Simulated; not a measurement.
# F4Zr4Si4, PBE: a self-consistent calculation at fixed positions

Program: an electronic-structure code (development build), plane waves with its own PAW datasets. The cell is a known structure type with other elements put in, at an estimated volume. It was generated, and needn't be a real material.

## Input

Lengths are in Å, energies in eV and positions fractional. Keys for the starting density, mixing and convergence are left out.

```yaml
crystal:
  lattice:
    - [6.333512, 0.0, 0.0]
    - [0.0, 3.745864, 0.0]
    - [0.0, 0.0, 7.238368]
  atoms:
    - { symbol: F, position: [0.14563, 0.25, 0.0638] }
    - { symbol: F, position: [0.35437, 0.75, 0.5638] }
    - { symbol: F, position: [0.64563, 0.25, 0.4362] }
    - { symbol: F, position: [0.85437, 0.75, 0.9362] }
    - { symbol: Zr, position: [0.02422, 0.25, 0.67823] }
    - { symbol: Zr, position: [0.47578, 0.75, 0.17823] }
    - { symbol: Zr, position: [0.52422, 0.25, 0.82177] }
    - { symbol: Zr, position: [0.97578, 0.75, 0.32177] }
    - { symbol: Si, position: [0.26297, 0.25, 0.37804] }
    - { symbol: Si, position: [0.23703, 0.75, 0.87804] }
    - { symbol: Si, position: [0.76297, 0.25, 0.12196] }
    - { symbol: Si, position: [0.73703, 0.75, 0.62196] }
kpoints:
  mp_grid: { grid: [3, 5, 3], shift: [0.5, 0.5, 0.5] }
magnetization:
  spin_polarized: false
scf:
  occupations: { method: fermi_dirac, width: 0.022 }
  lower_state_search: "off"
hamiltonian:
  pseudopotentials: { kind: paw }
  xc: pbe
basis:
  ecutwfc: 420
```

## Result

- Free energy: -22507.6052 eV per cell, -1875.6338 eV per atom (its zero depends on the PAW datasets)
- Energy extrapolated to zero smearing: -22507.6010 eV per cell
- Valence electrons: 92
- k-points at the start of the run: 12
- Spin: not polarised

Electrons near each atom are the smooth valence density's integral over a sphere (radii in Å: F 0.96, Zr 1.40, Si 1.40). The spheres may overlap, only waves up to 11 Å⁻¹ are summed, and the values aren't ionic charges.

| Atom | Electrons |
|---|---|
| F 1 | 6.64 |
| F 2 | 6.64 |
| F 3 | 6.64 |
| F 4 | 6.64 |
| Zr 5 | 10.20 |
| Zr 6 | 10.20 |
| Zr 7 | 10.20 |
| Zr 8 | 10.20 |
| Si 9 | 3.49 |
| Si 10 | 3.49 |
| Si 11 | 3.49 |
| Si 12 | 3.49 |

Long-wave Fourier components of the smooth valence density, as its integral over the cell times exp(-iG·r), in electrons:

| h k l | d, Å | Re | Im |
|---|---|---|---|
| 1 0 1 | 4.766 | -0.69 | 0.00 |
| 1 0 -1 | 4.766 | -0.69 | 0.00 |
| 0 0 2 | 3.619 | -1.62 | 0.00 |
| 0 1 1 | 3.327 | 11.2 | 0.00 |
| 0 1 -1 | 3.327 | -11.2 | 0.00 |
| 2 0 0 | 3.167 | 13.1 | 0.00 |
| 1 0 2 | 3.142 | -10.4 | 0.00 |
| 1 0 -2 | 3.142 | 10.4 | 0.00 |
| 1 1 1 | 2.945 | -11.3 | 0.00 |
| 1 1 -1 | 2.945 | -11.3 | 0.00 |
| 1 -1 1 | 2.945 | 11.3 | 0.00 |
| 1 -1 -1 | 2.945 | 11.3 | 0.00 |
| 2 0 1 | 2.901 | -1.28 | 0.00 |
| 2 0 -1 | 2.901 | 1.28 | 0.00 |

This state isn't known to be the ground state.
